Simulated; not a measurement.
# Pb2Te4Ga2, a composed functional: a self-consistent calculation at fixed positions

Program: an electronic-structure code (development build), plane waves with its own PAW datasets. The cell is a known structure type with other elements put in, at an estimated volume. It was generated, and needn't be a real material.

## Input

Lengths are in Å, energies in eV and positions fractional. Keys for the starting density, mixing and convergence are left out.

```yaml
crystal:
  lattice:
    - [0.0, 6.547741, 0.0]
    - [6.547741, 0.0, 0.0]
    - [3.273871, 3.273871, -6.216606]
  atoms:
    - { symbol: Pb, position: [0.0, 0.0, 0.0] }
    - { symbol: Pb, position: [0.75, 0.25, 0.5] }
    - { symbol: Te, position: [0.375, 0.385, 0.75] }
    - { symbol: Te, position: [0.615, 0.125, 0.25] }
    - { symbol: Te, position: [0.875, 0.865, 0.75] }
    - { symbol: Te, position: [0.135, 0.625, 0.25] }
    - { symbol: Ga, position: [0.5, 0.5, 0.0] }
    - { symbol: Ga, position: [0.25, 0.75, 0.5] }
kpoints:
  mp_grid: { grid: [2, 2, 2], shift: [0, 0, 0] }
magnetization:
  spin_polarized: false
scf:
  occupations: { method: methfessel_paxton, width: 0.0221 }
hamiltonian:
  pseudopotentials: { kind: paw }
  xc:
    exchange: pbe
    correlation: pbe
    exx: [{ coeff: 0.167, omega: 0.607 }, { coeff: 0.079 }]
basis:
  ecutwfc: 420
```

## Result

The hybrid ran on the mesh above. Its free energy and density were then corrected to a 3×3×3 mesh, by adding the change that a PBE run showed between the two meshes.

- Free energy: -59311.0269 eV per cell, -7413.8784 eV per atom (its zero depends on the PAW datasets)
- Valence electrons: 118
- k-points at the start of the run: 4
- Spin: not polarised

Electrons near each atom are the smooth valence density's integral over a sphere (radii in Å: Pb 1.40, Te 1.40, Ga 1.40). The spheres may overlap, only waves up to 11 Å⁻¹ are summed, and the values aren't ionic charges.

| Atom | Electrons |
|---|---|
| Pb 1 | 12.15 |
| Pb 2 | 12.15 |
| Te 3 | 14.21 |
| Te 4 | 14.21 |
| Te 5 | 14.21 |
| Te 6 | 14.21 |
| Ga 7 | 11.86 |
| Ga 8 | 11.86 |

Long-wave Fourier components of the smooth valence density, as its integral over the cell times exp(-iG·r), in electrons:

| h k l | d, Å | Re | Im |
|---|---|---|---|
| 0 1 0 | 5.793 | -1.25 | 1.25 |
| 0 1 1 | 5.793 | -1.25 | -1.25 |
| 1 0 0 | 5.793 | -1.25 | -1.25 |
| 1 0 1 | 5.793 | -1.25 | 1.25 |
| 1 1 0 | 3.713 | 38.0 | 44.2 |
| 1 -1 1 | 3.713 | 38.0 | 44.2 |
| 1 -1 -1 | 3.713 | 38.0 | -44.2 |
| 1 1 2 | 3.713 | 38.0 | -44.2 |
| 0 1 2 | 3.502 | -0.16 | 0.16 |
| 0 1 -1 | 3.502 | -0.16 | -0.16 |
| 1 0 2 | 3.502 | -0.16 | -0.16 |
| 1 0 -1 | 3.502 | -0.16 | 0.16 |
| 0 2 1 | 3.274 | -4.92 | 0.00 |
| 2 0 1 | 3.274 | -4.92 | 0.00 |

This state isn't known to be the ground state.
